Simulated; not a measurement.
# C4Li4, r2SCAN: a self-consistent calculation at fixed positions

Program: an electronic-structure code (development build), plane waves with its own PAW datasets. The cell is a slab in vacuum. It was generated, and needn't be a real material.

## Input

Lengths are in Å, energies in eV and positions fractional. Keys for the starting density, mixing and convergence are left out.

```yaml
crystal:
  lattice:
    - [4.024563, 0.0, 0.0]
    - [-1.173348, -3.955696, 0.0]
    - [0.0, 0.0, 21.29249259]
  atoms:
    - { symbol: C, position: [0.979928, 0.287592, 0.4286931] }
    - { symbol: C, position: [0.701934, 0.566441, 0.56870995] }
    - { symbol: C, position: [0.734136, 0.026937, 0.42547252] }
    - { symbol: C, position: [0.45086, 0.296546, 0.57061947] }
    - { symbol: Li, position: [0.52221, 0.485008, 0.46362681] }
    - { symbol: Li, position: [0.214694, 0.744982, 0.60079827] }
    - { symbol: Li, position: [0.192051, 0.842765, 0.39920174] }
    - { symbol: Li, position: [0.887117, 0.100453, 0.53744] }
kpoints:
  mp_grid: { grid: [5, 5, 1], shift: [0.0, 0.5, 0.0] }
magnetization:
  spin_polarized: false
scf:
  occupations: { method: fermi_dirac }
  lower_state_search: "off"
hamiltonian:
  pseudopotentials: { kind: paw }
  xc: r2scan
efield:
  axis: 3
  dipole_correction: true
  amplitude: 0.159
basis:
  ecutwfc: 500
```

## Result

- Free energy: -1826.9833 eV per cell, -228.3729 eV per atom (its zero depends on the PAW datasets)
- Energy extrapolated to zero smearing: -1826.9833 eV per cell
- Valence electrons: 28
- k-points at the start of the run: 13
- Spin: not polarised

Electrons near each atom are the smooth valence density's integral over a sphere (radii in Å: C 1.06, Li 1.40). The spheres may overlap, only waves up to 11 Å⁻¹ are summed, and the values aren't ionic charges.

| Atom | Electrons |
|---|---|
| C 1 | 4.27 |
| C 2 | 4.21 |
| C 3 | 4.28 |
| C 4 | 4.18 |
| Li 5 | 2.88 |
| Li 6 | 2.77 |
| Li 7 | 2.79 |
| Li 8 | 2.91 |

Long-wave Fourier components of the smooth valence density, as its integral over the cell times exp(-iG·r), in electrons:

| h k l | d, Å | Re | Im |
|---|---|---|---|
| 0 0 1 | 21.293 | -24.9 | -0.16 |
| 0 0 2 | 10.646 | 16.5 | 0.20 |
| 0 0 3 | 7.098 | -5.74 | -0.08 |
| 0 0 4 | 5.323 | -4.13 | -0.17 |
| 0 0 5 | 4.258 | 10.6 | 0.44 |
| 0 1 0 | 3.956 | -0.67 | -2.72 |
| 0 1 1 | 3.889 | 0.06 | 0.49 |
| 0 1 -1 | 3.889 | 1.47 | 5.16 |
| 1 0 0 | 3.858 | -0.36 | 3.01 |
| 1 0 1 | 3.797 | 0.94 | -5.10 |
| 1 0 -1 | 3.797 | -0.02 | -1.11 |
| 0 1 2 | 3.708 | 0.18 | 0.78 |
| 0 1 -2 | 3.708 | -2.14 | -6.83 |
| 1 0 2 | 3.627 | -1.45 | 6.59 |

This state isn't known to be the ground state.
